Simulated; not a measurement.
# Ge2Hf2O8, PBE: a self-consistent calculation at fixed positions

Program: an electronic-structure code (development build), plane waves with its own PAW datasets. The cell is strained, with displaced atoms. It was generated, and needn't be a real material.

## Input

Lengths are in Å, energies in eV and positions fractional. Keys for the starting density, mixing and convergence are left out.

```yaml
crystal:
  lattice:
    - [0.028731, 4.67853, -0.150249]
    - [4.790263, 0.028731, -0.113582]
    - [2.532108, 2.515823, -5.534211]
  atoms:
    - { symbol: Ge, position: [0.975725, 0.008814, 0.006351] }
    - { symbol: Ge, position: [0.756521, 0.248882, 0.486099] }
    - { symbol: Hf, position: [0.482411, 0.47934, 0.004105] }
    - { symbol: Hf, position: [0.256901, 0.750752, 0.484156] }
    - { symbol: O, position: [0.264974, 0.359645, 0.829793] }
    - { symbol: O, position: [0.104324, 0.164379, 0.315669] }
    - { symbol: O, position: [0.866773, 0.814708, 0.857739] }
    - { symbol: O, position: [0.592412, 0.513509, 0.324292] }
    - { symbol: O, position: [0.481599, 0.911318, 0.667136] }
    - { symbol: O, position: [0.679601, 0.118442, 0.132999] }
    - { symbol: O, position: [0.832164, 0.433766, 0.666048] }
    - { symbol: O, position: [0.20157, 0.757155, 0.154702] }
kpoints:
  mp_grid: { grid: [4, 4, 4], shift: [0.5, 0.5, 0.0] }
magnetization:
  spin_polarized: false
scf:
  occupations: { method: fermi_dirac }
  lower_state_search: "off"
hamiltonian:
  pseudopotentials: { kind: paw }
  xc: pbe
basis:
  ecutwfc: 420
```

## Result

- Free energy: -44579.8059 eV per cell, -3714.9838 eV per atom (its zero depends on the PAW datasets)
- Energy extrapolated to zero smearing: -44579.8059 eV per cell
- Valence electrons: 128
- k-points at the start of the run: 32
- Spin: not polarised

Electrons near each atom are the smooth valence density's integral over a sphere (radii in Å: Ge 1.40, Hf 1.40, O 0.95). The spheres may overlap, only waves up to 11 Å⁻¹ are summed, and the values aren't ionic charges.

| Atom | Electrons |
|---|---|
| Ge 1 | 15.64 |
| Ge 2 | 15.20 |
| Hf 3 | 24.54 |
| Hf 4 | 24.07 |
| O 5 | 5.85 |
| O 6 | 5.95 |
| O 7 | 5.81 |
| O 8 | 5.88 |
| O 9 | 5.84 |
| O 10 | 6.14 |
| O 11 | 5.79 |
| O 12 | 5.80 |

Long-wave Fourier components of the smooth valence density, as the integral over the cell of the density times exp(-iG·r), in electrons:

| h k l | d, Å | Re | Im |
|---|---|---|---|
| 0 0 1 | 5.390 | 2.94 | -4.14 |
| 0 1 1 | 4.451 | -7.61 | -12.4 |
| 1 0 1 | 4.386 | -10.2 | 7.87 |
| 0 1 0 | 4.302 | -9.34 | 5.35 |
| 1 0 0 | 4.193 | -10.5 | -7.99 |
| 1 1 1 | 3.360 | -1.31 | 2.28 |
| 1 -1 0 | 3.326 | -0.13 | 2.87 |
| 1 1 2 | 2.955 | 51.0 | 8.09 |
| 0 1 2 | 2.939 | -4.44 | 0.90 |
| 1 0 2 | 2.937 | -2.55 | -1.54 |
| 1 -1 1 | 2.846 | 50.5 | 2.64 |
| 1 -1 -1 | 2.816 | 51.5 | 0.86 |
| 0 1 -1 | 2.812 | -2.69 | -5.67 |
| 1 0 -1 | 2.767 | -1.48 | 4.96 |

This state isn't known to be the ground state.
